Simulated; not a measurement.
# BiEu2, a composed functional: a self-consistent calculation at fixed positions

Program: an electronic-structure code (development build), plane waves with its own PAW datasets. The cell is a known structure type with other elements put in, at an estimated volume. It was generated, and needn't be a real material.

## Input

Lengths are in Å, energies in eV and positions fractional. Keys for the starting density, mixing and convergence are left out.

```yaml
crystal:
  lattice:
    - [0.0, 3.288339, 3.288339]
    - [3.288339, 0.0, 3.288339]
    - [3.288339, 3.288339, 0.0]
  atoms:
    - { symbol: Bi, position: [0.0, 0.0, 0.0] }
    - { symbol: Eu, position: [0.25, 0.25, 0.25] }
    - { symbol: Eu, position: [0.75, 0.75, 0.75] }
kpoints:
  mp_grid: { grid: [5, 5, 5], shift: [0.0, 0.0, 0.0] }
magnetization:
  spin_polarized: false
scf:
  occupations: { method: fermi_dirac }
  lower_state_search: "off"
hamiltonian:
  pseudopotentials: { kind: paw }
  xc: { exchange: rpw86, correlation: pbe }
basis:
  ecutwfc: 420
```

## Result

- Free energy: -30124.9229 eV per cell, -10041.6410 eV per atom (its zero depends on the PAW datasets)
- Energy extrapolated to zero smearing: -30124.3803 eV per cell
- Valence electrons: 49
- k-points at the start of the run: 10
- Spin: not polarised

Electrons near each atom are the smooth valence density's integral over a sphere (radii in Å: Bi 1.40, Eu 1.40). The spheres may overlap, only waves up to 11 Å⁻¹ are summed, and the values aren't ionic charges.

| Atom | Electrons |
|---|---|
| Bi 1 | 13.54 |
| Eu 2 | 15.16 |
| Eu 3 | 15.16 |

Long-wave Fourier components of the smooth valence density, as its integral over the cell times exp(-iG·r), in electrons:

| h k l | d, Å | Re | Im |
|---|---|---|---|
| 0 0 1 | 3.797 | 9.82 | 0.00 |
| 0 1 0 | 3.797 | 9.82 | 0.00 |
| 1 0 0 | 3.797 | 9.82 | 0.00 |
| 1 1 1 | 3.797 | 9.82 | 0.00 |
| 0 1 1 | 3.288 | -12.1 | 0.00 |
| 1 0 1 | 3.288 | -12.1 | 0.00 |
| 1 1 0 | 3.288 | -12.1 | 0.00 |
| 0 1 -1 | 2.325 | 20.2 | 0.00 |
| 1 0 -1 | 2.325 | 20.2 | 0.00 |
| 1 1 2 | 2.325 | 20.2 | 0.00 |
| 1 2 1 | 2.325 | 20.2 | 0.00 |
| 1 -1 0 | 2.325 | 20.2 | 0.00 |
| 2 1 1 | 2.325 | 20.2 | 0.00 |
| 0 1 2 | 1.983 | 4.15 | 0.00 |

A later search on this cell and these settings reached a state 3.3 meV per atom lower, so the state above isn't the ground state.
